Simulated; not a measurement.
# Ga2As2, r2SCAN: a self-consistent calculation at fixed positions

Program: an electronic-structure code (development build), plane waves with its own PAW datasets. The cell is strained, with displaced atoms. It was generated, and needn't be a real material.

## Input

Lengths are in Å, energies in eV and positions fractional. Keys for the starting density, mixing and convergence are left out.

```yaml
crystal:
  lattice:
    - [-2.87219, 5.744934, 2.901515]
    - [2.681831, -0.021288, 2.753732]
    - [2.670213, 2.776314, -0.00967]
  atoms:
    - { symbol: Ga, position: [0.987705, 0.924279, 0.013436] }
    - { symbol: Ga, position: [0.520338, 0.549146, 0.93055] }
    - { symbol: As, position: [0.141149, 0.335236, 0.276498] }
    - { symbol: As, position: [0.611873, 0.836498, 0.243666] }
kpoints:
  mp_grid: { grid: [3, 5, 6], shift: [0.5, 0.5, 0.5] }
magnetization:
  spin_polarized: false
scf:
  occupations: { method: fermi_dirac }
  lower_state_search: "off"
hamiltonian:
  pseudopotentials: { kind: paw }
  xc: r2scan
basis:
  ecutwfc: 500
```

## Result

- Free energy: -17310.5400 eV per cell, -4327.6350 eV per atom (its zero depends on the PAW datasets)
- Energy extrapolated to zero smearing: -17310.5399 eV per cell
- Valence electrons: 56
- k-points at the start of the run: 45
- Spin: not polarised

Electrons near each atom are the smooth valence density's integral over a sphere (radii in Å: Ga 1.40, As 1.40). The spheres may overlap, only waves up to 11 Å⁻¹ are summed, and the values aren't ionic charges.

| Atom | Electrons |
|---|---|
| Ga 1 | 12.18 |
| Ga 2 | 12.47 |
| As 3 | 14.27 |
| As 4 | 14.52 |

Long-wave Fourier components of the smooth valence density, as its integral over the cell times exp(-iG·r), in electrons:

| h k l | d, Å | Re | Im |
|---|---|---|---|
| 1 0 0 | 6.621 | -1.66 | 0.61 |
| 1 0 1 | 3.348 | -2.27 | 0.20 |
| 0 1 0 | 3.330 | -0.55 | 7.19 |
| 2 0 0 | 3.311 | 18.3 | -22.1 |
| 0 1 1 | 3.249 | 0.60 | 4.10 |
| 1 -1 0 | 3.196 | 23.1 | 18.3 |
| 0 0 1 | 3.179 | 16.5 | -17.7 |
| 1 1 1 | 3.161 | 14.1 | 24.4 |
| 2 0 1 | 2.828 | -1.17 | 3.69 |
| 1 1 0 | 2.794 | -3.29 | -3.61 |
| 1 -1 -1 | 2.721 | -2.01 | -1.23 |
| 2 1 1 | 2.573 | 2.89 | 2.40 |
| 2 -1 0 | 2.571 | 1.19 | -6.00 |
| 1 0 -1 | 2.545 | 0.96 | 5.85 |

This state isn't known to be the ground state.
